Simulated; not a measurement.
# Pt3Lu, PBE: a self-consistent calculation at fixed positions

Program: an electronic-structure code (development build), plane waves with its own PAW datasets. The cell is strained, with displaced atoms. It was generated, and needn't be a real material.

## Input

Lengths are in Å, energies in eV and positions fractional. Keys for the starting density, mixing and convergence are left out.

```yaml
crystal:
  lattice:
    - [4.043886, 0.0421, -0.093884]
    - [0.0421, 4.191998, 0.024776]
    - [-0.093884, 0.024776, 4.063801]
  atoms:
    - { symbol: Pt, position: [0.959373, 0.548122, 0.519323] }
    - { symbol: Pt, position: [0.502118, 0.013318, 0.468353] }
    - { symbol: Pt, position: [0.520507, 0.476817, 0.008319] }
    - { symbol: Lu, position: [0.005255, 0.051915, 0.040055] }
kpoints:
  mp_grid: { grid: [5, 4, 5], shift: [0.0, 0.5, 0.5] }
magnetization:
  spin_polarized: false
scf:
  occupations: { method: fermi_dirac }
  lower_state_search: "off"
hamiltonian:
  pseudopotentials: { kind: paw }
  xc: pbe
basis:
  ecutwfc: 420
```

## Result

- Free energy: -52304.7011 eV per cell, -13076.1753 eV per atom (its zero depends on the PAW datasets)
- Energy extrapolated to zero smearing: -52304.6546 eV per cell
- Valence electrons: 79
- k-points at the start of the run: 50
- Spin: not polarised

Electrons near each atom are the smooth valence density's integral over a sphere (radii in Å: Pt 1.40, Lu 1.40). The spheres may overlap, only waves up to 11 Å⁻¹ are summed, and the values aren't ionic charges.

| Atom | Electrons |
|---|---|
| Pt 1 | 17.03 |
| Pt 2 | 17.09 |
| Pt 3 | 17.08 |
| Lu 4 | 23.23 |

Long-wave Fourier components of the smooth valence density, as its integral over the cell times exp(-iG·r), in electrons:

| h k l | d, Å | Re | Im |
|---|---|---|---|
| 0 1 0 | 4.191 | 6.08 | -5.55 |
| 0 0 1 | 4.060 | 6.13 | -6.74 |
| 1 0 0 | 4.040 | 6.07 | 4.65 |
| 1 1 0 | 2.939 | 5.32 | -4.25 |
| 0 1 1 | 2.935 | 2.77 | -16.0 |
| 1 0 -1 | 2.933 | 6.49 | -1.63 |
| 0 1 -1 | 2.898 | 6.76 | -2.29 |
| 1 -1 0 | 2.879 | 6.82 | -4.25 |
| 1 0 1 | 2.800 | 5.75 | -2.26 |
| 1 1 -1 | 2.410 | 39.7 | -2.86 |
| 1 -1 -1 | 2.396 | 35.7 | 9.97 |
| 1 1 1 | 2.353 | 36.3 | -9.15 |
| 1 -1 1 | 2.303 | 36.6 | 3.51 |
| 0 2 0 | 2.095 | 29.5 | -11.0 |

This state isn't known to be the ground state.
